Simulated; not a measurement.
# Sb4Be2, r2SCAN: a self-consistent calculation at fixed positions

Program: an electronic-structure code (development build), plane waves with its own PAW datasets. The cell is a known structure type with other elements put in, at an estimated volume, with no exact symmetry. It was generated, and needn't be a real material.

## Input

Lengths are in Å, energies in eV and positions fractional. Keys for the starting density, mixing and convergence are left out.

```yaml
crystal:
  lattice:
    - [-0.01821017, -0.05666669, 5.3875221]
    - [5.40014323, -0.05750166, -0.01829476]
    - [2.65545929, 5.01040003, -2.75609491]
  atoms:
    - { symbol: Sb, position: [0.145901, 0.127449, 0.217322] }
    - { symbol: Sb, position: [0.860827, 0.909686, 0.757698] }
    - { symbol: Sb, position: [0.387576, 0.363372, 0.724293] }
    - { symbol: Sb, position: [0.607461, 0.692824, 0.264346] }
    - { symbol: Be, position: [0.314674, 0.99273, 0.024865] }
    - { symbol: Be, position: [0.763638, 0.009895, 0.018902] }
kpoints:
  mp_grid: { grid: [4, 4, 4], shift: [0.5, 0.5, 0.0] }
magnetization:
  spin_polarized: false
scf:
  occupations: { method: fermi_dirac }
  lower_state_search: "off"
hamiltonian:
  pseudopotentials: { kind: paw }
  xc: r2scan
basis:
  ecutwfc: 500
```

## Result

- Free energy: -26176.3024 eV per cell, -4362.7171 eV per atom (its zero depends on the PAW datasets)
- Energy extrapolated to zero smearing: -26176.2483 eV per cell
- Valence electrons: 64
- k-points at the start of the run: 32
- Spin: not polarised

Electrons near each atom are the smooth valence density's integral over a sphere (radii in Å: Sb 1.40, Be 1.31). The spheres may overlap, only waves up to 11 Å⁻¹ are summed, and the values aren't ionic charges.

| Atom | Electrons |
|---|---|
| Sb 1 | 13.22 |
| Sb 2 | 13.07 |
| Sb 3 | 13.08 |
| Sb 4 | 13.39 |
| Be 5 | 3.38 |
| Be 6 | 2.83 |

Long-wave Fourier components of the smooth valence density, as its integral over the cell times exp(-iG·r), in electrons:

| h k l | d, Å | Re | Im |
|---|---|---|---|
| 0 0 1 | 5.009 | 2.67 | -0.31 |
| 0 1 0 | 4.796 | 8.93 | -0.03 |
| 1 0 -1 | 4.787 | 7.01 | -1.74 |
| 0 1 1 | 4.711 | 11.5 | -2.90 |
| 1 0 0 | 4.703 | -3.81 | -0.49 |
| 1 -1 -1 | 3.827 | -2.87 | -1.29 |
| 1 1 0 | 3.800 | -3.60 | 0.54 |
| 1 1 -1 | 3.072 | 35.0 | -7.38 |
| 1 -1 0 | 3.041 | 33.6 | 4.94 |
| 1 -1 -2 | 3.041 | -30.8 | -0.85 |
| 1 1 1 | 2.984 | -34.4 | 3.21 |
| 0 1 -1 | 2.868 | 0.31 | 0.62 |
| 1 0 -2 | 2.866 | 8.50 | 0.38 |
| 0 1 2 | 2.813 | -9.39 | -1.48 |

This state isn't known to be the ground state.
